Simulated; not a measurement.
# ReNiF6Sr2, r2SCAN: a self-consistent calculation at fixed positions

Program: an electronic-structure code (development build), plane waves with its own PAW datasets. The cell is a slab in vacuum. It was generated, and needn't be a real material.

## Input

Lengths are in Å, energies in eV and positions fractional. Keys for the starting density, mixing and convergence are left out.

```yaml
crystal:
  lattice:
    - [14.813336, 0.0, 0.0]
    - [1.105162, 5.599319, 0.0]
    - [0.0, 0.0, 18.1700524]
  atoms:
    - { symbol: Re, position: [0.339338, 0.323732, 0.53219728], spin: 2.0 }
    - { symbol: Ni, position: [0.13066, 0.944845, 0.49833451], spin: -2.0 }
    - { symbol: F, position: [0.272257, 0.08146, 0.51723304] }
    - { symbol: F, position: [0.044184, 0.272291, 0.48362972] }
    - { symbol: F, position: [0.023498, 0.737722, 0.46780272] }
    - { symbol: F, position: [0.220784, 0.640887, 0.51949061] }
    - { symbol: F, position: [0.743486, 0.154524, 0.51685432] }
    - { symbol: F, position: [0.556295, 0.686822, 0.47418123] }
    - { symbol: Sr, position: [0.725425, 0.67652, 0.51630987] }
    - { symbol: Sr, position: [0.558572, 0.187946, 0.48301169] }
kpoints:
  mp_grid: { grid: [2, 3, 1], shift: [0.5, 0.5, 0.0] }
magnetization:
  spin_polarized: true
scf:
  occupations: { method: fermi_dirac }
hamiltonian:
  pseudopotentials: { kind: paw }
  xc: r2scan
efield:
  axis: 3
  dipole_correction: true
basis:
  ecutwfc: 500
```

## Result

- Free energy: -28689.2760 eV per cell, -2868.9276 eV per atom (its zero depends on the PAW datasets)
- Energy extrapolated to zero smearing: -28689.2306 eV per cell
- Valence electrons: 95
- k-points at the start of the run: 3
- Spin: collinear
- Total spin moment of the cell: about 3.0 μB

Electrons near each atom are the smooth valence density's integral over a sphere (radii in Å: Re 1.40, Ni 1.38, F 0.96, Sr 1.40). The spheres may overlap, only waves up to 11 Å⁻¹ are summed, and the values aren't ionic charges. The spin moments are the program's own, from other spheres that don't overlap.

| Atom | Electrons | Spin moment, μB |
|---|---|---|
| Re 1 | 13.28 | 1.73 |
| Ni 2 | 16.78 | -1.62 |
| F 3 | 6.75 | 0.11 |
| F 4 | 6.61 | -0.12 |
| F 5 | 6.60 | -0.14 |
| F 6 | 6.69 | 0.04 |
| F 7 | 6.66 | 0.00 |
| F 8 | 6.66 | 0.01 |
| Sr 9 | 7.86 | 0.03 |
| Sr 10 | 7.91 | 0.02 |

Long-wave Fourier components of the smooth valence density, as its integral over the cell times exp(-iG·r), in electrons:

| h k l | d, Å | Re | Im |
|---|---|---|---|
| 0 0 1 | 18.170 | -92.9 | 1.77 |
| 1 0 0 | 14.533 | 1.60 | -20.1 |
| 1 0 1 | 11.349 | 0.58 | 17.7 |
| 1 0 -1 | 11.349 | -4.42 | 21.9 |
| 0 0 2 | 9.085 | 87.1 | -3.18 |
| 1 0 2 | 7.704 | -1.95 | -14.9 |
| 1 0 -2 | 7.704 | 7.48 | -22.6 |
| 2 0 0 | 7.266 | -9.96 | -23.9 |
| 2 0 1 | 6.747 | 5.73 | 16.3 |
| 2 0 -1 | 6.747 | 13.9 | 31.3 |
| 0 0 3 | 6.057 | -78.5 | 4.06 |
| 2 0 2 | 5.675 | -1.72 | -9.14 |
| 2 0 -2 | 5.675 | -17.3 | -37.7 |
| 1 1 0 | 5.601 | 5.66 | 4.14 |

This state isn't known to be the ground state.
